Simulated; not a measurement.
# Na2, PBE: a self-consistent calculation at fixed positions

Program: an electronic-structure code (development build), plane waves with its own PAW datasets. The system is an isolated atom, molecule or cluster in a periodic box.

## Input

Lengths are in Å, energies in eV and positions fractional. Keys for the starting density, mixing and convergence are left out.

```yaml
crystal:
  lattice:
    - [8.635969, 0.0, 0.0]
    - [0.0, 9.468349, 0.0]
    - [0.0, 0.0, 12.446834]
  atoms:
    - { symbol: Na, position: [0.847533, 0.279464, 0.323965] }
    - { symbol: Na, position: [0.623913, 0.323384, 0.611611] }
kpoints:
  mp_grid: { grid: [1, 1, 1], shift: [0.0, 0.0, 0.0] }
magnetization:
  spin_polarized: false
scf:
  occupations: { method: fermi_dirac }
  lower_state_search: "off"
hamiltonian:
  pseudopotentials: { kind: paw }
  xc: pbe
basis:
  ecutwfc: 420
```

## Result

- Free energy: -2971.3020 eV per cell, -1485.6510 eV per atom (its zero depends on the PAW datasets)
- Energy extrapolated to zero smearing: -2971.2923 eV per cell
- Valence electrons: 18
- k-points at the start of the run: 1
- Spin: not polarised

Electrons near each atom are the smooth valence density's integral over a sphere (radii in Å: Na 1.40). The spheres may overlap, only waves up to 11 Å⁻¹ are summed, and the values aren't ionic charges.

| Atom | Electrons |
|---|---|
| Na 1 | 8.15 |
| Na 2 | 8.15 |

Long-wave Fourier components of the smooth valence density, as its integral over the cell times exp(-iG·r), in electrons:

| h k l | d, Å | Re | Im |
|---|---|---|---|
| 0 0 1 | 12.447 | -10.7 | -2.20 |
| 0 1 0 | 9.468 | -5.35 | -16.0 |
| 1 0 0 | 8.636 | -1.16 | 12.9 |
| 0 1 1 | 7.536 | 1.03 | 8.48 |
| 0 1 -1 | 7.536 | 6.04 | 10.4 |
| 1 0 1 | 7.095 | 4.63 | -15.4 |
| 1 0 -1 | 7.095 | 0.03 | 0.27 |
| 1 1 0 | 6.381 | 13.3 | -3.16 |
| 1 -1 0 | 6.381 | -9.94 | -4.35 |
| 0 0 2 | 6.223 | -3.16 | -1.35 |
| 1 1 1 | 5.678 | -14.9 | 0.46 |
| 1 1 -1 | 5.678 | -1.64 | 0.76 |
| 1 -1 1 | 5.678 | 12.9 | 9.11 |
| 1 -1 -1 | 5.678 | -2.43 | -0.52 |

This state isn't known to be the ground state.
